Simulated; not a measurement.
# Zn2Pr2, PBE: a self-consistent calculation at fixed positions

Program: an electronic-structure code (development build), plane waves with its own PAW datasets. The cell is strained, with displaced atoms. It was generated, and needn't be a real material.

## Input

Lengths are in Å, energies in eV and positions fractional. Keys for the starting density, mixing and convergence are left out.

```yaml
crystal:
  lattice:
    - [7.359136, -0.039017, 0.119759]
    - [-0.019509, 3.680038, 0.040626]
    - [0.05988, 0.040626, 3.646701]
  atoms:
    - { symbol: Zn, position: [0.986575, 0.980279, 0.984156] }
    - { symbol: Zn, position: [0.509729, 0.030246, 0.94555] }
    - { symbol: Pr, position: [0.236159, 0.44658, 0.509425] }
    - { symbol: Pr, position: [0.749508, 0.464808, 0.549465] }
kpoints:
  mp_grid: { grid: [3, 5, 5], shift: [0.5, 0.5, 0.0] }
magnetization:
  spin_polarized: false
scf:
  occupations: { method: fermi_dirac }
  lower_state_search: "off"
hamiltonian:
  pseudopotentials: { kind: paw }
  xc: pbe
basis:
  ecutwfc: 420
```

## Result

- Free energy: -20506.8608 eV per cell, -5126.7152 eV per atom (its zero depends on the PAW datasets)
- Energy extrapolated to zero smearing: -20506.4209 eV per cell
- Valence electrons: 50
- k-points at the start of the run: 38
- Spin: not polarised

Electrons near each atom are the smooth valence density's integral over a sphere (radii in Å: Zn 1.40, Pr 1.40). The spheres may overlap, only waves up to 11 Å⁻¹ are summed, and the values aren't ionic charges.

| Atom | Electrons |
|---|---|
| Zn 1 | 11.27 |
| Zn 2 | 11.26 |
| Pr 3 | 10.42 |
| Pr 4 | 10.49 |

Long-wave Fourier components of the smooth valence density, as its integral over the cell times exp(-iG·r), in electrons:

| h k l | d, Å | Re | Im |
|---|---|---|---|
| 1 0 0 | 7.356 | 0.91 | 1.69 |
| 0 1 0 | 3.679 | 4.77 | -4.60 |
| 2 0 0 | 3.678 | 4.34 | -0.87 |
| 0 0 1 | 3.645 | 4.28 | 6.72 |
| 1 0 1 | 3.309 | -1.91 | -0.56 |
| 1 -1 0 | 3.305 | 0.26 | -1.55 |
| 1 1 0 | 3.276 | -1.08 | 3.65 |
| 1 0 -1 | 3.224 | 1.72 | 3.56 |
| 2 0 1 | 2.632 | 23.9 | 2.93 |
| 0 1 1 | 2.619 | 24.0 | 3.72 |
| 2 -1 0 | 2.616 | 24.2 | -0.80 |
| 2 1 0 | 2.587 | 22.8 | 2.96 |
| 0 1 -1 | 2.561 | 21.9 | 0.14 |
| 2 0 -1 | 2.547 | 22.6 | -0.57 |

This state isn't known to be the ground state.
